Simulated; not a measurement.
# Ti6Hg2, PBE: a self-consistent calculation at fixed positions

Program: an electronic-structure code (development build), plane waves with its own PAW datasets. The cell is strained, with displaced atoms. It was generated, and needn't be a real material.

## Input

Lengths are in Å, energies in eV and positions fractional. Keys for the starting density, mixing and convergence are left out.

```yaml
crystal:
  lattice:
    - [5.210262, 0.00948, -0.194657]
    - [0.00948, 5.27899, 0.127543]
    - [-0.194657, 0.127543, 5.312423]
  atoms:
    - { symbol: Ti, position: [0.258879, 0.985975, 0.497855], spin: 1, spin_axis: [-0.52797, 0.19262, 0.82713] }
    - { symbol: Ti, position: [0.522482, 0.739435, 0.984017], spin: 1, spin_axis: [0.8989, 0.30853, 0.3111] }
    - { symbol: Ti, position: [0.760587, 0.973213, 0.510042], spin: 1, spin_axis: [0.67075, -0.7307, -0.12721] }
    - { symbol: Ti, position: [0.461147, 0.212846, 0.993738], spin: 1, spin_axis: [-0.29423, 0.53764, 0.79017] }
    - { symbol: Ti, position: [0.000241, 0.507784, 0.767977], spin: 1, spin_axis: [0.1631, -0.62118, 0.76651] }
    - { symbol: Ti, position: [0.007228, 0.521953, 0.236236], spin: 1, spin_axis: [-0.74258, 0.45786, -0.48881] }
    - { symbol: Hg, position: [0.997546, 0.966722, 0.005426] }
    - { symbol: Hg, position: [0.49523, 0.506814, 0.525691] }
kpoints:
  mp_grid: { grid: [4, 4, 4], shift: [0.5, 0.0, 0.0] }
magnetization:
  noncollinear: true
  spin_orbit: false
scf:
  occupations: { method: cold, width: 0.0591 }
hamiltonian:
  pseudopotentials: { kind: paw }
  xc: pbe
basis:
  ecutwfc: 420
```

## Result

- Free energy: -42624.6864 eV per cell, -5328.0858 eV per atom (its zero depends on the PAW datasets)
- Energy extrapolated to zero smearing: -42624.6872 eV per cell
- Valence electrons: 112
- k-points at the start of the run: 64
- Spin: spinor wavefunctions, with every site's spin moment under 0.01 μB

Electrons near each atom are the smooth valence density's integral over a sphere (radii in Å: Ti 1.40, Hg 1.40). The spheres may overlap, only waves up to 11 Å⁻¹ are summed, and the values aren't ionic charges.

| Atom | Electrons |
|---|---|
| Ti 1 | 10.88 |
| Ti 2 | 10.94 |
| Ti 3 | 10.87 |
| Ti 4 | 10.85 |
| Ti 5 | 10.91 |
| Ti 6 | 10.91 |
| Hg 7 | 18.94 |
| Hg 8 | 18.85 |

Long-wave Fourier components of the smooth valence density, as its integral over the cell times exp(-iG·r), in electrons:

| h k l | d, Å | Re | Im |
|---|---|---|---|
| 0 0 1 | 5.297 | 2.16 | 4.04 |
| 0 1 0 | 5.274 | 1.20 | 8.97 |
| 1 0 0 | 5.200 | 0.48 | -1.73 |
| 1 0 -1 | 3.856 | 15.2 | 3.85 |
| 0 1 1 | 3.831 | 11.8 | -1.91 |
| 1 1 0 | 3.715 | 6.68 | 4.07 |
| 1 -1 0 | 3.691 | 14.3 | -3.26 |
| 0 1 -1 | 3.650 | 11.1 | 2.95 |
| 1 0 1 | 3.580 | 12.6 | -4.10 |
| 1 -1 -1 | 3.159 | 0.99 | -5.49 |
| 1 1 -1 | 3.068 | -6.14 | 1.15 |
| 1 1 1 | 3.015 | -4.03 | 3.60 |
| 1 -1 1 | 2.913 | -2.06 | -1.52 |
| 0 0 2 | 2.648 | 35.0 | -2.77 |

This state isn't known to be the ground state.
